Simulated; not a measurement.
# Hg2Nd2, PBE: a self-consistent calculation at fixed positions

Program: an electronic-structure code (development build), plane waves with its own PAW datasets. The cell matches entry 1523853 of the Crystallography Open Database, at 1.012 times its volume per atom.

## Input

Lengths are in Å, energies in eV and positions fractional. Keys for the starting density, mixing and convergence are left out.

```yaml
crystal:
  lattice:
    - [3.79339749, 0.0, 3.79339749]
    - [0.0, 3.79339749, 0.0]
    - [3.79339749, 0.0, -3.79339749]
  atoms:
    - { symbol: Hg, position: [0.0, 0.0, 0.0] }
    - { symbol: Hg, position: [0.5, 0.0, 0.5] }
    - { symbol: Nd, position: [0.0, 0.5, 0.5], spin: 3.0 }
    - { symbol: Nd, position: [0.5, 0.5, 0.0], spin: -3.0 }
kpoints:
  mp_grid: { grid: [4, 5, 4], shift: [0.0, 0.0, 0.0] }
magnetization:
  spin_polarized: true
scf:
  occupations: { method: cold, width: 0.0922 }
hamiltonian:
  pseudopotentials: { kind: paw }
  xc: pbe
basis:
  ecutwfc: 420
```

## Result

- Free energy: -42290.8248 eV per cell, -10572.7062 eV per atom (its zero depends on the PAW datasets)
- Energy extrapolated to zero smearing: -42290.8204 eV per cell
- Valence electrons: 68
- k-points at the start of the run: 42 (the crystal's symmetry wasn't imposed)
- Spin: collinear
- Total spin moment of the cell: about 0.0 μB

Electrons near each atom are the smooth valence density's integral over a sphere (radii in Å: Hg 1.40, Nd 1.40). The spheres may overlap, only waves up to 11 Å⁻¹ are summed, and the values aren't ionic charges. The spin moments are the program's own, from other spheres that don't overlap.

| Atom | Electrons | Spin moment, μB |
|---|---|---|
| Hg 1 | 18.68 | 0.00 |
| Hg 2 | 18.68 | 0.00 |
| Nd 3 | 11.56 | 3.51 |
| Nd 4 | 11.56 | -3.51 |

Long-wave Fourier components of the smooth valence density, as its integral over the cell times exp(-iG·r), in electrons:

| h k l | d, Å | Re | Im |
|---|---|---|---|
| 0 1 0 | 3.793 | 12.7 | 0.00 |
| 1 0 1 | 3.793 | 12.7 | 0.00 |
| 1 0 -1 | 3.793 | 12.7 | 0.00 |
| 0 0 2 | 2.682 | 33.9 | 0.00 |
| 1 1 1 | 2.682 | 33.8 | 0.00 |
| 1 1 -1 | 2.682 | 33.8 | 0.00 |
| 1 -1 1 | 2.682 | 33.8 | 0.00 |
| 1 -1 -1 | 2.682 | 33.8 | 0.00 |
| 2 0 0 | 2.682 | 33.9 | 0.00 |
| 0 1 2 | 2.190 | 9.36 | 0.00 |
| 0 1 -2 | 2.190 | 9.36 | 0.00 |
| 2 1 0 | 2.190 | 9.36 | 0.00 |
| 2 -1 0 | 2.190 | 9.36 | 0.00 |
| 0 2 0 | 1.897 | 19.7 | 0.00 |

This state isn't known to be the ground state. An open f shell has many self-consistent states, and a run often ends in a higher one.
